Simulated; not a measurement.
# Sr4Mo2Mg2O12, PBEsol: a self-consistent calculation at fixed positions

Program: an electronic-structure code (development build), plane waves with its own PAW datasets. The cell is a slab in vacuum. It was generated, and needn't be a real material.

## Input

Lengths are in Å, energies in eV and positions fractional. Keys for the starting density, mixing and convergence are left out.

```yaml
crystal:
  lattice:
    - [5.605081, 0.0, 0.0]
    - [2.852836, 4.808667, 0.0]
    - [0.0, 0.0, 25.97679168]
  atoms:
    - { symbol: Sr, position: [0.210807, 0.108129, 0.39542357] }
    - { symbol: Sr, position: [0.798554, 0.720696, 0.56384394] }
    - { symbol: Sr, position: [0.429678, 0.451393, 0.47275] }
    - { symbol: Sr, position: [0.271659, 0.994562, 0.64841247] }
    - { symbol: Mo, position: [0.817431, 0.78803, 0.42778812] }
    - { symbol: Mo, position: [0.457047, 0.427612, 0.6029499] }
    - { symbol: Mg, position: [0.478693, 0.457801, 0.33995581] }
    - { symbol: Mg, position: [0.133138, 0.068647, 0.51718615] }
    - { symbol: O, position: [0.458036, 0.913329, 0.46305236] }
    - { symbol: O, position: [0.180126, 0.58522, 0.64678452] }
    - { symbol: O, position: [0.167287, 0.5719, 0.3858647] }
    - { symbol: O, position: [0.839236, 0.23409, 0.56906112] }
    - { symbol: O, position: [0.008444, 0.846735, 0.4803526] }
    - { symbol: O, position: [0.638146, 0.520986, 0.66004419] }
    - { symbol: O, position: [0.638525, 0.658838, 0.37794452] }
    - { symbol: O, position: [0.280524, 0.362508, 0.55585008] }
    - { symbol: O, position: [0.649596, 0.156851, 0.39021569] }
    - { symbol: O, position: [0.333305, 0.771687, 0.56837732] }
    - { symbol: O, position: [0.96072, 0.372162, 0.46404444] }
    - { symbol: O, position: [0.639515, 0.038833, 0.63877421] }
kpoints:
  mp_grid: { grid: [4, 4, 1], shift: [0.5, 0.0, 0.0] }
magnetization:
  spin_polarized: false
scf:
  occupations: { method: fermi_dirac }
hamiltonian:
  pseudopotentials: { kind: paw }
  xc: pbesol
basis:
  ecutwfc: 420
```

## Result

- Free energy: -34330.7744 eV per cell, -1716.5387 eV per atom (its zero depends on the PAW datasets)
- Energy extrapolated to zero smearing: -34330.6431 eV per cell
- Valence electrons: 160
- k-points at the start of the run: 8
- Spin: not polarised

Electrons near each atom are the smooth valence density's integral over a sphere (radii in Å: Sr 1.40, Mo 1.40, Mg 1.40, O 0.95). The spheres may overlap, only waves up to 11 Å⁻¹ are summed, and the values aren't ionic charges.

| Atom | Electrons |
|---|---|
| Sr 1 | 8.35 |
| Sr 2 | 8.13 |
| Sr 3 | 8.17 |
| Sr 4 | 8.23 |
| Mo 5 | 13.20 |
| Mo 6 | 14.28 |
| Mg 7 | 9.48 |
| Mg 8 | 10.02 |
| O 9 | 5.72 |
| O 10 | 5.69 |
| O 11 | 5.68 |
| O 12 | 5.66 |
| O 13 | 5.76 |
| O 14 | 5.52 |
| O 15 | 5.66 |
| O 16 | 5.86 |
| O 17 | 5.65 |
| O 18 | 5.79 |
| O 19 | 5.64 |
| O 20 | 5.59 |

Long-wave Fourier components of the smooth valence density, as the integral over the cell of the density times exp(-iG·r), in electrons:

| h k l | d, Å | Re | Im |
|---|---|---|---|
| 0 0 1 | 25.977 | -129 | 5.29 |
| 0 0 2 | 12.988 | 58.1 | -4.68 |
| 0 0 3 | 8.659 | 8.96 | -1.96 |
| 0 0 4 | 6.494 | -37.9 | 8.63 |
| 0 0 5 | 5.195 | 27.5 | -9.01 |
| 1 1 0 | 4.865 | 7.87 | 6.13 |
| 1 0 0 | 4.821 | -16.0 | -8.79 |
| 0 1 0 | 4.809 | -11.0 | 4.43 |
| 1 1 1 | 4.782 | -1.08 | 0.79 |
| 1 1 -1 | 4.782 | -6.70 | -9.08 |
| 1 0 1 | 4.740 | 12.9 | 4.81 |
| 1 0 -1 | 4.740 | 2.21 | 9.66 |
| 0 1 1 | 4.728 | 7.17 | -2.45 |
| 0 1 -1 | 4.728 | 3.68 | -5.47 |

This state isn't known to be the ground state.
